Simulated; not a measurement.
# Pb2O6Rb4, PBE: a self-consistent calculation at fixed positions

Program: an electronic-structure code (development build), plane waves with its own PAW datasets. The cell is a slab in vacuum. It was generated, and needn't be a real material.

## Input

Lengths are in Å, energies in eV and positions fractional. Keys for the starting density, mixing and convergence are left out.

```yaml
crystal:
  lattice:
    - [6.443931, 0.0, 0.0]
    - [2.313904, -6.049202, 0.0]
    - [0.0, 0.0, 20.8969487]
  atoms:
    - { symbol: Pb, position: [0.928976, 0.094624, 0.46209625] }
    - { symbol: Pb, position: [0.128911, 0.896974, 0.58565774] }
    - { symbol: O, position: [0.138845, 0.060005, 0.52694339] }
    - { symbol: O, position: [0.879329, 0.852913, 0.38970274] }
    - { symbol: O, position: [0.870716, 0.885744, 0.52082763] }
    - { symbol: O, position: [0.084232, 0.116042, 0.38591252] }
    - { symbol: O, position: [0.594786, 0.398341, 0.47018608] }
    - { symbol: O, position: [0.428244, 0.574667, 0.61408749] }
    - { symbol: Rb, position: [0.228973, 0.488768, 0.44374898] }
    - { symbol: Rb, position: [0.845928, 0.467242, 0.59255074] }
    - { symbol: Rb, position: [0.540972, 0.829489, 0.46068963] }
    - { symbol: Rb, position: [0.505337, 0.17226, 0.58412725] }
kpoints:
  mp_grid: { grid: [3, 3, 1], shift: [0.5, 0.5, 0.0] }
magnetization:
  spin_polarized: false
scf:
  occupations: { method: fermi_dirac }
hamiltonian:
  pseudopotentials: { kind: paw }
  xc: pbe
basis:
  ecutwfc: 420
```

## Result

- Free energy: -40273.2820 eV per cell, -3356.1068 eV per atom (its zero depends on the PAW datasets)
- Energy extrapolated to zero smearing: -40273.1054 eV per cell
- Valence electrons: 100
- k-points at the start of the run: 5
- Spin: not polarised

Electrons near each atom are the smooth valence density's integral over a sphere (radii in Å: Pb 1.40, O 0.95, Rb 1.40). The spheres may overlap, only waves up to 11 Å⁻¹ are summed, and the values aren't ionic charges.

| Atom | Electrons |
|---|---|
| Pb 1 | 12.86 |
| Pb 2 | 13.15 |
| O 3 | 6.21 |
| O 4 | 5.36 |
| O 5 | 5.73 |
| O 6 | 5.51 |
| O 7 | 5.52 |
| O 8 | 5.45 |
| Rb 9 | 7.55 |
| Rb 10 | 7.49 |
| Rb 11 | 7.52 |
| Rb 12 | 7.52 |

Long-wave Fourier components of the smooth valence density, as its integral over the cell times exp(-iG·r), in electrons:

| h k l | d, Å | Re | Im |
|---|---|---|---|
| 0 0 1 | 20.897 | -88.2 | 4.54 |
| 0 0 2 | 10.448 | 58.1 | -6.44 |
| 0 0 3 | 6.966 | -22.4 | 4.46 |
| 0 1 0 | 6.049 | 18.9 | 0.28 |
| 1 0 0 | 6.019 | 16.0 | -0.96 |
| 0 1 1 | 5.811 | -19.6 | -3.83 |
| 0 1 -1 | 5.811 | -15.5 | 4.55 |
| 1 0 1 | 5.784 | -10.6 | -5.72 |
| 1 0 -1 | 5.784 | -17.3 | 5.85 |
| 1 1 0 | 5.322 | 24.9 | -1.10 |
| 0 1 2 | 5.235 | 17.3 | 3.02 |
| 0 1 -2 | 5.235 | 10.7 | -6.79 |
| 0 0 4 | 5.224 | -5.70 | 0.78 |
| 1 0 2 | 5.215 | 3.25 | 9.88 |

This state isn't known to be the ground state.
